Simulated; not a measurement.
# LuBi2O4Br, r2SCAN: a self-consistent calculation at fixed positions

Program: an electronic-structure code (development build), plane waves with its own PAW datasets. The cell matches entry 1526531 of the Crystallography Open Database, at 1.005 times its volume per atom.

## Input

Lengths are in Å, energies in eV and positions fractional. Keys for the starting density, mixing and convergence are left out.

```yaml
crystal:
  lattice:
    - [3.847308, 0.0, 0.0]
    - [0.0, 3.847308, 0.0]
    - [0.0, 0.0, 9.135454]
  atoms:
    - { symbol: Lu, position: [0.0, 0.0, 0.0] }
    - { symbol: Bi, position: [0.5, 0.5, 0.7293] }
    - { symbol: Bi, position: [0.5, 0.5, 0.2707] }
    - { symbol: O, position: [0.5, 0.0, 0.854] }
    - { symbol: O, position: [0.0, 0.5, 0.854] }
    - { symbol: O, position: [0.5, 0.0, 0.146] }
    - { symbol: O, position: [0.0, 0.5, 0.146] }
    - { symbol: Br, position: [0.0, 0.0, 0.5] }
kpoints:
  mp_grid: { grid: [5, 5, 2], shift: [0.0, 0.0, 0.0] }
magnetization:
  spin_polarized: false
scf:
  occupations: { method: gaussian, width: 0.0336 }
  lower_state_search: "off"
hamiltonian:
  pseudopotentials: { kind: paw }
  xc: r2scan
basis:
  ecutwfc: 500
```

## Result

- Free energy: -44639.7781 eV per cell, -5579.9723 eV per atom (its zero depends on the PAW datasets)
- Energy extrapolated to zero smearing: -44639.7781 eV per cell
- Valence electrons: 86
- k-points at the start of the run: 12
- Spin: not polarised

Electrons near each atom are the smooth valence density's integral over a sphere (radii in Å: Lu 1.40, Bi 1.40, O 0.95, Br 1.40). The spheres may overlap, only waves up to 11 Å⁻¹ are summed, and the values aren't ionic charges.

| Atom | Electrons |
|---|---|
| Lu 1 | 22.93 |
| Bi 2 | 12.72 |
| Bi 3 | 12.72 |
| O 4 | 5.74 |
| O 5 | 5.74 |
| O 6 | 5.74 |
| O 7 | 5.74 |
| Br 8 | 6.12 |

Long-wave Fourier components of the smooth valence density, as its integral over the cell times exp(-iG·r), in electrons:

| h k l | d, Å | Re | Im |
|---|---|---|---|
| 0 0 1 | 9.136 | 28.0 | 0.00 |
| 0 0 2 | 4.568 | -1.05 | 0.00 |
| 0 1 0 | 3.847 | 4.22 | 0.00 |
| 1 0 0 | 3.847 | 4.22 | 0.00 |
| 0 1 1 | 3.546 | 17.5 | 0.00 |
| 0 1 -1 | 3.546 | 17.5 | 0.00 |
| 1 0 1 | 3.546 | 17.5 | 0.00 |
| 1 0 -1 | 3.546 | 17.5 | 0.00 |
| 0 0 3 | 3.045 | 3.52 | 0.00 |
| 0 1 2 | 2.943 | 34.7 | 0.00 |
| 0 1 -2 | 2.943 | 34.7 | 0.00 |
| 1 0 2 | 2.943 | 34.7 | 0.00 |
| 1 0 -2 | 2.943 | 34.7 | 0.00 |
| 1 1 0 | 2.720 | 15.6 | 0.00 |

This state isn't known to be the ground state.
